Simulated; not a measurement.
# TlAlF4, PBE: a self-consistent calculation at fixed positions

Program: an electronic-structure code (development build), plane waves with its own PAW datasets. The cell is strained, with displaced atoms. It was generated, and needn't be a real material.

## Input

Lengths are in Å, energies in eV and positions fractional. Keys for the starting density, mixing and convergence are left out.

```yaml
crystal:
  lattice:
    - [3.601089, -0.029512, -0.017485]
    - [-0.029512, 3.552443, -0.015759]
    - [-0.030852, -0.027808, 6.19649]
  atoms:
    - { symbol: Tl, position: [0.996975, 0.976373, 0.005292] }
    - { symbol: Al, position: [0.463151, 0.496181, 0.492733] }
    - { symbol: F, position: [0.527839, 0.996218, 0.500152] }
    - { symbol: F, position: [0.995038, 0.522158, 0.483217] }
    - { symbol: F, position: [0.548601, 0.468905, 0.218835] }
    - { symbol: F, position: [0.49562, 0.518031, 0.804088] }
kpoints:
  mp_grid: { grid: [5, 5, 3], shift: [0.5, 0.5, 0.0] }
magnetization:
  spin_polarized: false
scf:
  occupations: { method: fermi_dirac, width: 0.0902 }
  lower_state_search: "off"
hamiltonian:
  pseudopotentials: { kind: paw }
  xc: pbe
basis:
  ecutwfc: 420
```

## Result

- Free energy: -15221.1710 eV per cell, -2536.8618 eV per atom (its zero depends on the PAW datasets)
- Energy extrapolated to zero smearing: -15221.1710 eV per cell
- Valence electrons: 44
- k-points at the start of the run: 38
- Spin: not polarised

Electrons near each atom are the smooth valence density's integral over a sphere (radii in Å: Tl 1.40, Al 1.40, F 0.96). The spheres may overlap, only waves up to 11 Å⁻¹ are summed, and the values aren't ionic charges.

| Atom | Electrons |
|---|---|
| Tl 1 | 11.13 |
| Al 2 | 4.91 |
| F 3 | 6.84 |
| F 4 | 6.84 |
| F 5 | 6.78 |
| F 6 | 6.71 |

Long-wave Fourier components of the smooth valence density, as its integral over the cell times exp(-iG·r), in electrons:

| h k l | d, Å | Re | Im |
|---|---|---|---|
| 0 0 1 | 6.196 | -0.70 | -1.39 |
| 1 0 0 | 3.601 | -4.15 | 2.81 |
| 0 1 0 | 3.552 | -4.42 | 1.65 |
| 1 0 -1 | 3.127 | 2.87 | 0.21 |
| 1 0 1 | 3.100 | 6.46 | -1.47 |
| 0 0 2 | 3.098 | 9.08 | 2.13 |
| 0 1 -1 | 3.094 | 6.07 | -0.38 |
| 0 1 1 | 3.070 | 2.90 | 0.67 |
| 1 -1 0 | 2.550 | 5.32 | -2.23 |
| 1 1 0 | 2.508 | 5.68 | 1.31 |
| 1 0 -2 | 2.360 | 12.3 | 0.40 |
| 1 -1 -1 | 2.358 | 19.5 | -1.67 |
| 1 -1 1 | 2.357 | 13.7 | -0.44 |
| 0 1 -2 | 2.345 | 13.7 | 4.43 |

This state isn't known to be the ground state.
